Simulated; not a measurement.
# BrN2Hf2, LDA: a self-consistent calculation at fixed positions

Program: an electronic-structure code (development build), plane waves with its own PAW datasets. The cell is a crystal's, with a point defect. It was generated, and needn't be a real material.

## Input

Lengths are in Å, energies in eV and positions fractional. Keys for the starting density, mixing and convergence are left out.

```yaml
crystal:
  lattice:
    - [4.106155, 0.001258, 0.001924]
    - [0.001088, 3.545585, 0.002973]
    - [0.00404, 0.007216, 8.618164]
  atoms:
    - { symbol: Br, position: [0.724858, 0.76391, 0.649303] }
    - { symbol: "N", position: [0.263182, 0.286547, 0.948197] }
    - { symbol: "N", position: [0.669334, 0.719666, 0.027851] }
    - { symbol: Hf, position: [0.195865, 0.780269, 0.089356] }
    - { symbol: Hf, position: [0.75924, 0.233191, 0.877073] }
kpoints:
  mp_grid: { grid: [5, 5, 2], shift: [0.0, 0.5, 0.5] }
magnetization:
  spin_polarized: false
scf:
  occupations: { method: fermi_dirac }
  lower_state_search: "off"
hamiltonian:
  pseudopotentials: { kind: paw }
  xc: lda
basis:
  ecutwfc: 420
```

## Result

- Free energy: -34400.6249 eV per cell, -6880.1250 eV per atom (its zero depends on the PAW datasets)
- Energy extrapolated to zero smearing: -34400.5837 eV per cell
- Valence electrons: 69
- k-points at the start of the run: 25
- Spin: not polarised

Electrons near each atom are the smooth valence density's integral over a sphere (radii in Å: Br 1.40, N 1.02, Hf 1.40). The spheres may overlap, only waves up to 11 Å⁻¹ are summed, and the values aren't ionic charges.

| Atom | Electrons |
|---|---|
| Br 1 | 6.15 |
| N 2 | 4.97 |
| N 3 | 4.97 |
| Hf 4 | 24.25 |
| Hf 5 | 24.24 |

Long-wave Fourier components of the smooth valence density, as its integral over the cell times exp(-iG·r), in electrons:

| h k l | d, Å | Re | Im |
|---|---|---|---|
| 0 0 1 | 8.618 | 43.8 | 9.83 |
| 0 0 2 | 4.309 | 15.8 | -1.11 |
| 1 0 0 | 4.106 | 4.93 | 4.97 |
| 1 0 1 | 3.708 | -20.0 | -7.09 |
| 1 0 -1 | 3.706 | 29.0 | -1.26 |
| 0 1 0 | 3.546 | 4.34 | 3.51 |
| 0 1 1 | 3.281 | 24.0 | 0.05 |
| 0 1 -1 | 3.277 | -18.6 | 0.81 |
| 1 0 2 | 2.974 | -25.2 | -10.8 |
| 1 0 -2 | 2.971 | 27.1 | -4.11 |
| 0 0 3 | 2.873 | -5.94 | -2.58 |
| 0 1 2 | 2.740 | 36.1 | 4.78 |
| 0 1 -2 | 2.736 | -35.7 | 7.75 |
| 1 1 0 | 2.684 | 24.3 | 1.95 |

This state isn't known to be the ground state.
